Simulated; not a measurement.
# CsGdS2, r2SCANh: a self-consistent calculation at fixed positions

Program: an electronic-structure code (development build), plane waves with its own PAW datasets. The cell is a known structure type with other elements put in, at an estimated volume. It was generated, and needn't be a real material.

## Input

Lengths are in Å, energies in eV and positions fractional. Keys for the starting density, mixing and convergence are left out.

```yaml
crystal:
  lattice:
    - [4.101003, 0.0, 0.0]
    - [-2.050501, 3.551584, 0.0]
    - [-2.050501, 1.183865, 7.631598]
  atoms:
    - { symbol: Cs, position: [0.0, 0.0, 0.0] }
    - { symbol: Gd, position: [0.5, 0.5, 0.5], spin: 7.0 }
    - { symbol: S, position: [0.2324, 0.7676, 0.6972] }
    - { symbol: S, position: [0.7676, 0.2324, 0.3028] }
kpoints:
  mp_grid: { grid: [3, 3, 1], shift: [0, 0, 0] }
magnetization:
  spin_polarized: true
scf:
  occupations: { method: fermi_dirac }
hamiltonian:
  pseudopotentials: { kind: paw }
  xc: r2scanh
basis:
  ecutwfc: 500
```

## Result

The hybrid ran on the mesh above. Its free energy and density were then corrected to a 5×5×3 mesh, by adding the change that an r2SCAN run showed between the two meshes.

- Free energy: -16851.2284 eV per cell, -4212.8071 eV per atom (its zero depends on the PAW datasets)
- Valence electrons: 39
- k-points at the start of the run: 4
- Spin: collinear
- Total spin moment of the cell: about 7.0 μB

Electrons near each atom are the smooth valence density's integral over a sphere (radii in Å: Cs 1.40, Gd 1.40, S 1.32). The spheres may overlap, only waves up to 11 Å⁻¹ are summed, and the values aren't ionic charges. The spin moments are the program's own, from other spheres that don't overlap.

| Atom | Electrons | Spin moment, μB |
|---|---|---|
| Cs 1 | 6.73 | 0.00 |
| Gd 2 | 15.58 | 7.00 |
| S 3 | 5.43 | -0.04 |
| S 4 | 5.43 | -0.04 |

Long-wave Fourier components of the smooth valence density, as its integral over the cell times exp(-iG·r), in electrons:

| h k l | d, Å | Re | Im |
|---|---|---|---|
| 0 0 1 | 7.632 | -12.3 | 0.00 |
| 0 0 2 | 3.816 | 10.8 | 0.00 |
| 0 1 0 | 3.510 | -6.91 | 0.00 |
| 1 0 0 | 3.510 | -6.91 | 0.00 |
| 1 -1 -1 | 3.510 | -6.91 | 0.00 |
| 0 1 1 | 3.392 | 8.71 | 0.00 |
| 1 0 -1 | 3.392 | 8.71 | 0.00 |
| 1 -1 0 | 3.392 | 8.72 | 0.00 |
| 0 1 -1 | 3.018 | 18.4 | 0.00 |
| 1 0 1 | 3.018 | 18.4 | 0.00 |
| 1 -1 -2 | 3.018 | 18.4 | 0.00 |
| 0 1 2 | 2.806 | -4.70 | 0.00 |
| 1 0 -2 | 2.806 | -4.70 | 0.00 |
| 1 -1 1 | 2.806 | -4.70 | 0.00 |

This state isn't known to be the ground state.
